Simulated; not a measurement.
# AsNiTb, PBE: a self-consistent calculation at fixed positions

Program: an electronic-structure code (development build), plane waves with its own PAW datasets. The cell is a known structure type with other elements put in, then strained and with its atoms displaced. It was generated, and needn't be a real material.

## Input

Lengths are in Å, energies in eV and positions fractional. Keys for the starting density, mixing and convergence are left out.

```yaml
crystal:
  lattice:
    - [0.012354, 3.086592, 3.061065]
    - [3.127833, -0.009562, 3.082981]
    - [3.127398, 3.108072, -0.009126]
  atoms:
    - { symbol: As, position: [0.992611, 0.012974, 0.002352] }
    - { symbol: Ni, position: [0.258446, 0.231222, 0.237027] }
    - { symbol: Tb, position: [0.500454, 0.515795, 0.480774] }
kpoints:
  mp_grid: { grid: [5, 5, 5], shift: [0.5, 0.0, 0.5] }
magnetization:
  spin_polarized: false
scf:
  occupations: { method: fermi_dirac }
  lower_state_search: "off"
hamiltonian:
  pseudopotentials: { kind: paw }
  xc: pbe
basis:
  ecutwfc: 420
```

## Result

- Free energy: -20636.9026 eV per cell, -6878.9675 eV per atom (its zero depends on the PAW datasets)
- Energy extrapolated to zero smearing: -20636.4852 eV per cell
- Valence electrons: 52
- k-points at the start of the run: 63
- Spin: not polarised

Electrons near each atom are the smooth valence density's integral over a sphere (radii in Å: As 1.40, Ni 1.38, Tb 1.40). The spheres may overlap, only waves up to 11 Å⁻¹ are summed, and the values aren't ionic charges.

| Atom | Electrons |
|---|---|
| As 1 | 14.08 |
| Ni 2 | 17.73 |
| Tb 3 | 16.97 |

Long-wave Fourier components of the smooth valence density, as its integral over the cell times exp(-iG·r), in electrons:

| h k l | d, Å | Re | Im |
|---|---|---|---|
| 0 1 0 | 3.592 | -0.19 | -14.2 |
| 0 0 1 | 3.591 | -0.68 | -16.4 |
| 1 1 1 | 3.577 | -4.13 | 13.8 |
| 1 0 0 | 3.558 | -2.74 | -14.1 |
| 0 1 1 | 3.121 | 8.65 | -3.50 |
| 1 0 1 | 3.102 | 8.28 | 1.33 |
| 1 1 0 | 3.076 | 8.24 | -2.47 |
| 1 1 2 | 2.204 | 27.4 | 3.27 |
| 1 -1 0 | 2.196 | 27.4 | -0.10 |
| 1 2 1 | 2.196 | 27.2 | 1.25 |
| 0 1 -1 | 2.195 | 27.5 | -1.99 |
| 1 0 -1 | 2.187 | 27.4 | -2.10 |
| 2 1 1 | 2.173 | 27.4 | 1.16 |
| 1 2 2 | 1.881 | 2.92 | -10.5 |

This state isn't known to be the ground state.
